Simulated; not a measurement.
# Mn3Fe, PBE: a self-consistent calculation at fixed positions

Program: an electronic-structure code (development build), plane waves with its own PAW datasets. The cell is a known structure type with other elements put in, at an estimated volume, with no exact symmetry. It was generated, and needn't be a real material.

## Input

Lengths are in Å, energies in eV and positions fractional. Keys for the starting density, mixing and convergence are left out.

```yaml
crystal:
  lattice:
    - [-0.1584818, 2.98370048, 2.94410799]
    - [2.74813423, -0.05171956, 2.93784022]
    - [2.79986978, 3.01495158, 0.10580559]
  atoms:
    - { symbol: Mn, position: [0.011523932, 0.011117021, 0.979053242], spin: 2.92, spin_axis: [-0.2368, -0.88532, -0.40016] }
    - { symbol: Mn, position: [0.249773276, 0.2509216, 0.241789936], spin: 2.92, spin_axis: [0.92562, 0.16275, 0.34167] }
    - { symbol: Mn, position: [0.491729045, 0.521389202, 0.499495523], spin: 2.92, spin_axis: [-0.68882, 0.72257, 0.05849] }
    - { symbol: Fe, position: [0.749189559, 0.730111457, 0.749806401], spin: 2.6, spin_axis: [-0.2368, -0.88532, -0.40016] }
kpoints:
  mp_grid: { grid: [5, 5, 5], shift: [0.0, 0.5, 0.0] }
magnetization:
  noncollinear: true
  spin_orbit: false
scf:
  occupations: { method: fermi_dirac, width: 0.0491 }
hamiltonian:
  pseudopotentials: { kind: paw }
  xc: pbe
basis:
  ecutwfc: 420
```

## Result

The moments were held by a constraint that the input above leaves out: spin_locking {"lock_directions": true}.

- Free energy: -16176.2078 eV per cell, -4044.0520 eV per atom (its zero depends on the PAW datasets)
- Energy extrapolated to zero smearing: -16176.1837 eV per cell
- Valence electrons: 61
- k-points at the start of the run: 63
- Spin: spinor wavefunctions
- Total spin moment of the cell: about (-0.7, -1.6, -0.8) μB

Electrons near each atom are the smooth valence density's integral over a sphere (radii in Å: Mn 1.40, Fe 1.40). The spheres may overlap, only waves up to 11 Å⁻¹ are summed, and the values aren't ionic charges. The spin moments are the program's own, under a smooth weight round each atom that overlaps its neighbours', so an atom can show some of a neighbour's spin and they needn't add up to the total.

| Atom | Electrons | Spin moment (x, y, z), μB |
|---|---|---|
| Mn 1 | 14.74 | -0.52, -2.02, -0.91 |
| Mn 2 | 14.74 | 1.90, 0.34, 0.70 |
| Mn 3 | 14.73 | -1.57, 1.66, 0.14 |
| Fe 4 | 15.89 | -0.45, -1.55, -0.71 |

Long-wave Fourier components of the smooth valence density, as its integral over the cell times exp(-iG·r), in electrons:

| h k l | d, Å | Re | Im |
|---|---|---|---|
| 1 0 0 | 3.422 | -0.05 | -0.35 |
| 0 1 0 | 3.368 | -1.51 | 1.67 |
| 0 0 1 | 3.365 | 0.48 | 2.51 |
| 1 1 1 | 3.332 | 1.12 | -0.20 |
| 1 0 1 | 3.026 | -1.07 | 0.58 |
| 1 1 0 | 2.890 | -1.08 | -3.72 |
| 0 1 1 | 2.853 | -1.04 | -2.58 |
| 1 -1 0 | 2.097 | 31.9 | 0.44 |
| 2 1 1 | 2.094 | 32.0 | 0.71 |
| 0 1 -1 | 2.085 | 31.6 | -1.99 |
| 1 1 2 | 2.054 | 31.3 | 2.23 |
| 1 0 -1 | 2.049 | 31.2 | -1.52 |
| 1 2 1 | 2.011 | 30.3 | 0.25 |
| 2 0 1 | 1.823 | -0.23 | -1.68 |
